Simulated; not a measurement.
# FeO3Ba, a composed functional: a self-consistent calculation at fixed positions

Program: an electronic-structure code (development build), plane waves with its own PAW datasets. The cell matches entry 4124844 of the Crystallography Open Database, at 0.991 times its volume per atom.

## Input

Lengths are in Å, energies in eV and positions fractional. Keys for the starting density, mixing and convergence are left out.

```yaml
crystal:
  lattice:
    - [4.007796, 0.0, 0.0]
    - [0.0, 4.007796, 0.0]
    - [0.0, 0.0, 4.007796]
  atoms:
    - { symbol: Fe, position: [0.5, 0.5, 0.5], spin: 4.0 }
    - { symbol: O, position: [0.5, 0.5, 0.0], spin: 0.0 }
    - { symbol: O, position: [0.0, 0.5, 0.5], spin: 0.0 }
    - { symbol: O, position: [0.5, 0.0, 0.5], spin: 0.0 }
    - { symbol: Ba, position: [0.0, 0.0, 0.0], spin: 0.0 }
kpoints:
  mp_grid: { grid: [3, 3, 3], shift: [0, 0, 0] }
magnetization:
  spin_polarized: true
scf:
  occupations: { method: fermi_dirac, width: 0.0419 }
hamiltonian:
  pseudopotentials: { kind: paw }
  xc:
    exchange: hjs_pbesol
    correlation: pbesol
    exx: { coeff: 0.198, omega: 0.172 }
basis:
  ecutwfc: 420
```

## Result

The hybrid ran on the mesh above. Its free energy and density were then corrected to a 5×5×5 mesh, by adding the change that a PBEsol run showed between the two meshes.

- Free energy: -12028.7978 eV per cell, -2405.7596 eV per atom (its zero depends on the PAW datasets)
- Valence electrons: 44
- Spin: collinear
- Total spin moment of the cell: about 4.2 μB

Electrons near each atom are the smooth valence density's integral over a sphere (radii in Å: Fe 1.40, O 0.95, Ba 1.40). The spheres may overlap, only waves up to 11 Å⁻¹ are summed, and the values aren't ionic charges. The spin moments are the program's own, from other spheres that don't overlap.

| Atom | Electrons | Spin moment, μB |
|---|---|---|
| Fe 1 | 15.84 | 3.53 |
| O 2 | 5.63 | 0.04 |
| O 3 | 5.63 | 0.04 |
| O 4 | 5.63 | 0.03 |
| Ba 5 | 7.39 | 0.01 |

Long-wave Fourier components of the smooth valence density, as its integral over the cell times exp(-iG·r), in electrons:

| h k l | d, Å | Re | Im |
|---|---|---|---|
| 0 0 1 | 4.008 | -12.5 | 0.00 |
| 0 1 0 | 4.008 | -12.5 | 0.00 |
| 1 0 0 | 4.008 | -12.5 | 0.00 |
| 0 1 1 | 2.834 | 9.45 | 0.00 |
| 0 1 -1 | 2.834 | 9.45 | 0.00 |
| 1 0 1 | 2.834 | 9.45 | 0.00 |
| 1 0 -1 | 2.834 | 9.45 | 0.00 |
| 1 1 0 | 2.834 | 9.45 | 0.00 |
| 1 -1 0 | 2.834 | 9.45 | 0.00 |
| 1 1 1 | 2.314 | 3.21 | 0.00 |
| 1 1 -1 | 2.314 | 3.21 | 0.00 |
| 1 -1 1 | 2.314 | 3.21 | 0.00 |
| 1 -1 -1 | 2.314 | 3.21 | 0.00 |
| 0 0 2 | 2.004 | 18.2 | 0.00 |

This state isn't known to be the ground state.
